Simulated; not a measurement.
# GaP, HSE06: a self-consistent calculation at fixed positions

Program: an electronic-structure code (development build), plane waves with its own PAW datasets. The cell is a known structure type with other elements put in, at an estimated volume. It was generated, and needn't be a real material.

## Input

Lengths are in Å, energies in eV and positions fractional. Keys for the starting density, mixing and convergence are left out.

```yaml
crystal:
  lattice:
    - [0.0, 2.74514, 2.74514]
    - [2.74514, 0.0, 2.74514]
    - [2.74514, 2.74514, 0.0]
  atoms:
    - { symbol: Ga, position: [0.0, 0.0, 0.0] }
    - { symbol: P, position: [0.25, 0.25, 0.25] }
kpoints:
  mp_grid: { grid: [3, 3, 3], shift: [0, 0, 0] }
magnetization:
  spin_polarized: false
scf:
  occupations: { method: fermi_dirac }
hamiltonian:
  pseudopotentials: { kind: paw }
  xc: hse06
basis:
  ecutwfc: 420
```

## Result

The hybrid ran on the mesh above. Its free energy and density were then corrected to a 6×6×6 mesh, by adding the change that a PBE run showed between the two meshes.

- Free energy: -4540.6326 eV per cell, -2270.3163 eV per atom (its zero depends on the PAW datasets)
- Valence electrons: 18
- k-points at the start of the run: 4
- Spin: not polarised

Electrons near each atom are the smooth valence density's integral over a sphere (radii in Å: Ga 1.40, P 1.39). The spheres may overlap, only waves up to 11 Å⁻¹ are summed, and the values aren't ionic charges.

| Atom | Electrons |
|---|---|
| Ga 1 | 12.25 |
| P 2 | 4.66 |

Long-wave Fourier components of the smooth valence density, as its integral over the cell times exp(-iG·r), in electrons:

| h k l | d, Å | Re | Im |
|---|---|---|---|
| 0 0 1 | 3.170 | 9.33 | -2.05 |
| 0 1 0 | 3.170 | 9.33 | -2.05 |
| 1 0 0 | 3.170 | 9.33 | -2.05 |
| 1 1 1 | 3.170 | 9.33 | 2.05 |
| 0 1 1 | 2.745 | 7.18 | 0.00 |
| 1 0 1 | 2.745 | 7.18 | 0.00 |
| 1 1 0 | 2.745 | 7.18 | 0.00 |
| 0 1 -1 | 1.941 | 7.00 | 0.00 |
| 1 0 -1 | 1.941 | 7.00 | 0.00 |
| 1 1 2 | 1.941 | 7.00 | 0.00 |
| 1 2 1 | 1.941 | 7.00 | 0.00 |
| 1 -1 0 | 1.941 | 7.00 | 0.00 |
| 2 1 1 | 1.941 | 7.00 | 0.00 |
| 0 1 2 | 1.655 | 5.88 | -0.15 |

This state isn't known to be the ground state.
